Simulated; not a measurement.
# ScZn, PBE: a self-consistent calculation at fixed positions

Program: an electronic-structure code (development build), plane waves with its own PAW datasets. The cell is a known structure type with other elements put in, at an estimated volume. It was generated, and needn't be a real material.

## Input

Lengths are in Å, energies in eV and positions fractional. Keys for the starting density, mixing and convergence are left out.

```yaml
crystal:
  lattice:
    - [3.279828, 0.0, 0.0]
    - [0.0, 3.279828, 0.0]
    - [0.0, 0.0, 3.279828]
  atoms:
    - { symbol: Sc, position: [0.5, 0.5, 0.5] }
    - { symbol: Zn, position: [0.0, 0.0, 0.0] }
kpoints:
  mp_grid: { grid: [6, 6, 6], shift: [0.0, 0.0, 0.0] }
magnetization:
  spin_polarized: false
scf:
  occupations: { method: gaussian, width: 0.0429 }
  lower_state_search: "off"
hamiltonian:
  pseudopotentials: { kind: paw }
  xc: pbe
basis:
  ecutwfc: 420
```

## Result

- Free energy: -5455.5748 eV per cell, -2727.7874 eV per atom (its zero depends on the PAW datasets)
- Energy extrapolated to zero smearing: -5455.5728 eV per cell
- Valence electrons: 23
- k-points at the start of the run: 20
- Spin: not polarised

Electrons near each atom are the smooth valence density's integral over a sphere (radii in Å: Sc 1.40, Zn 1.40). The spheres may overlap, only waves up to 11 Å⁻¹ are summed, and the values aren't ionic charges.

| Atom | Electrons |
|---|---|
| Sc 1 | 9.60 |
| Zn 2 | 11.35 |

Long-wave Fourier components of the smooth valence density, as its integral over the cell times exp(-iG·r), in electrons:

| h k l | d, Å | Re | Im |
|---|---|---|---|
| 0 0 1 | 3.280 | 2.11 | 0.00 |
| 0 1 0 | 3.280 | 2.11 | 0.00 |
| 1 0 0 | 3.280 | 2.11 | 0.00 |
| 0 1 1 | 2.319 | 12.0 | 0.00 |
| 0 1 -1 | 2.319 | 12.0 | 0.00 |
| 1 0 1 | 2.319 | 12.0 | 0.00 |
| 1 0 -1 | 2.319 | 12.0 | 0.00 |
| 1 1 0 | 2.319 | 12.0 | 0.00 |
| 1 -1 0 | 2.319 | 12.0 | 0.00 |
| 1 1 1 | 1.894 | 2.17 | 0.00 |
| 1 1 -1 | 1.894 | 2.17 | 0.00 |
| 1 -1 1 | 1.894 | 2.17 | 0.00 |
| 1 -1 -1 | 1.894 | 2.17 | 0.00 |
| 0 0 2 | 1.640 | 8.23 | 0.00 |

This state isn't known to be the ground state.
